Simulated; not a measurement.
# Cl2F2V2, a composed functional: a self-consistent calculation at fixed positions

Program: an electronic-structure code (development build), plane waves with its own PAW datasets. The cell is a known structure type with other elements put in, at an estimated volume. It was generated, and needn't be a real material.

## Input

Lengths are in Å, energies in eV and positions fractional. Keys for the starting density, mixing and convergence are left out.

```yaml
crystal:
  lattice:
    - [3.76617, 0.0, 0.0]
    - [0.0, 3.76617, 0.0]
    - [0.0, 0.0, 6.383658]
  atoms:
    - { symbol: Cl, position: [0.0, 0.5, 0.635] }
    - { symbol: Cl, position: [0.5, 0.0, 0.365] }
    - { symbol: F, position: [0.0, 0.0, 0.0] }
    - { symbol: F, position: [0.5, 0.5, 0.0] }
    - { symbol: V, position: [0.0, 0.5, 0.18] }
    - { symbol: V, position: [0.5, 0.0, 0.82] }
kpoints:
  mp_grid: { grid: [3, 3, 2], shift: [0, 0, 0] }
magnetization:
  spin_polarized: false
scf:
  occupations: { method: fermi_dirac }
hamiltonian:
  pseudopotentials: { kind: paw }
  xc:
    exchange: pbe
    correlation: pbe
    exx: { coeff: 0.147, omega: 0.114 }
basis:
  ecutwfc: 420
```

## Result

The hybrid ran on the mesh above. Its free energy and density were then corrected to a 5×5×3 mesh, by adding the change that a PBE run showed between the two meshes.

- Free energy: -9599.1599 eV per cell, -1599.8600 eV per atom (its zero depends on the PAW datasets)
- Valence electrons: 54
- k-points at the start of the run: 6
- Spin: not polarised

Electrons near each atom are the smooth valence density's integral over a sphere (radii in Å: Cl 1.28, F 0.96, V 1.40). The spheres may overlap, only waves up to 11 Å⁻¹ are summed, and the values aren't ionic charges.

| Atom | Electrons |
|---|---|
| Cl 1 | 6.23 |
| Cl 2 | 6.23 |
| F 3 | 6.75 |
| F 4 | 6.75 |
| V 5 | 11.69 |
| V 6 | 11.69 |

Long-wave Fourier components of the smooth valence density, as its integral over the cell times exp(-iG·r), in electrons:

| h k l | d, Å | Re | Im |
|---|---|---|---|
| 0 0 1 | 6.384 | 15.0 | 0.00 |
| 0 1 1 | 3.244 | 0.00 | 9.85 |
| 0 1 -1 | 3.244 | 0.00 | -9.85 |
| 1 0 1 | 3.244 | 0.00 | -9.85 |
| 1 0 -1 | 3.244 | 0.00 | 9.85 |
| 0 0 2 | 3.192 | -0.67 | 0.00 |
| 1 1 0 | 2.663 | -11.0 | 0.00 |
| 1 -1 0 | 2.663 | -11.0 | 0.00 |
| 1 1 1 | 2.458 | 6.77 | 0.00 |
| 1 1 -1 | 2.458 | 6.77 | 0.00 |
| 1 -1 1 | 2.458 | 6.77 | 0.00 |
| 1 -1 -1 | 2.458 | 6.77 | 0.00 |
| 0 1 2 | 2.435 | 0.00 | 15.7 |
| 0 1 -2 | 2.435 | 0.00 | -15.7 |

This state isn't known to be the ground state.
